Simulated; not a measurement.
# Tl6As2S6, a composed functional: a self-consistent calculation at fixed positions

Program: an electronic-structure code (development build), plane waves with its own PAW datasets. The cell is disordered. It was generated, and needn't be a real material.

## Input

Lengths are in Å, energies in eV and positions fractional. Keys for the starting density, mixing and convergence are left out.

```yaml
crystal:
  lattice:
    - [5.968218, 0.13072, -0.000749]
    - [1.134203, 6.854345, -0.848297]
    - [-0.237657, 0.994599, 9.2301]
  atoms:
    - { symbol: Tl, position: [0.614962, 0.804502, 0.6699] }
    - { symbol: Tl, position: [0.173452, 0.055001, 0.075721] }
    - { symbol: Tl, position: [0.750702, 0.809325, 0.063105] }
    - { symbol: Tl, position: [0.271146, 0.067719, 0.433595] }
    - { symbol: Tl, position: [0.587945, 0.342294, 0.600738] }
    - { symbol: Tl, position: [0.736655, 0.365194, 0.943213] }
    - { symbol: As, position: [0.20506, 0.493504, 0.134727] }
    - { symbol: As, position: [0.513542, 0.666121, 0.32796] }
    - { symbol: S, position: [0.117272, 0.631524, 0.482184] }
    - { symbol: S, position: [0.901747, 0.377987, 0.32651] }
    - { symbol: S, position: [0.806352, 0.956915, 0.410088] }
    - { symbol: S, position: [0.325529, 0.689852, 0.897921] }
    - { symbol: S, position: [0.097046, 0.447767, 0.739206] }
    - { symbol: S, position: [0.575064, 0.196328, 0.209812] }
kpoints:
  mp_grid: { grid: [3, 3, 2], shift: [0.0, 0.0, 0.5] }
magnetization:
  spin_polarized: false
scf:
  occupations: { method: gaussian, width: 0.1006 }
  lower_state_search: "off"
hamiltonian:
  pseudopotentials: { kind: paw }
  xc: { exchange: r2scan, correlation: pbesol }
basis:
  ecutwfc: 500
```

## Result

- Free energy: -84025.4923 eV per cell, -6001.8209 eV per atom (its zero depends on the PAW datasets)
- Energy extrapolated to zero smearing: -84025.4669 eV per cell
- Valence electrons: 144
- k-points at the start of the run: 9
- Spin: not polarised

Electrons near each atom are the smooth valence density's integral over a sphere (radii in Å: Tl 1.40, As 1.40, S 1.32). The spheres may overlap, only waves up to 11 Å⁻¹ are summed, and the values aren't ionic charges.

| Atom | Electrons |
|---|---|
| Tl 1 | 11.16 |
| Tl 2 | 11.19 |
| Tl 3 | 11.19 |
| Tl 4 | 11.20 |
| Tl 5 | 11.16 |
| Tl 6 | 11.19 |
| As 7 | 13.63 |
| As 8 | 13.67 |
| S 9 | 4.96 |
| S 10 | 5.05 |
| S 11 | 5.11 |
| S 12 | 5.12 |
| S 13 | 5.03 |
| S 14 | 5.13 |

Long-wave Fourier components of the smooth valence density, as its integral over the cell times exp(-iG·r), in electrons:

| h k l | d, Å | Re | Im |
|---|---|---|---|
| 0 0 1 | 9.283 | 2.00 | -21.4 |
| 0 1 0 | 6.880 | -12.8 | 5.94 |
| 1 0 0 | 5.867 | -17.2 | 1.51 |
| 0 1 -1 | 5.569 | -7.45 | 1.98 |
| 0 1 1 | 5.486 | -3.43 | -4.54 |
| 1 0 -1 | 5.005 | 27.8 | 2.52 |
| 1 1 0 | 4.932 | -3.23 | -11.0 |
| 1 0 1 | 4.915 | 0.63 | -3.54 |
| 0 0 2 | 4.641 | 12.3 | -10.9 |
| 1 1 -1 | 4.407 | 2.06 | 1.68 |
| 1 1 1 | 4.306 | -0.87 | 5.73 |
| 1 -1 0 | 4.108 | 5.89 | 9.39 |
| 0 1 -2 | 3.876 | 15.4 | -6.68 |
| 0 1 2 | 3.820 | 9.00 | -4.81 |

This state isn't known to be the ground state.
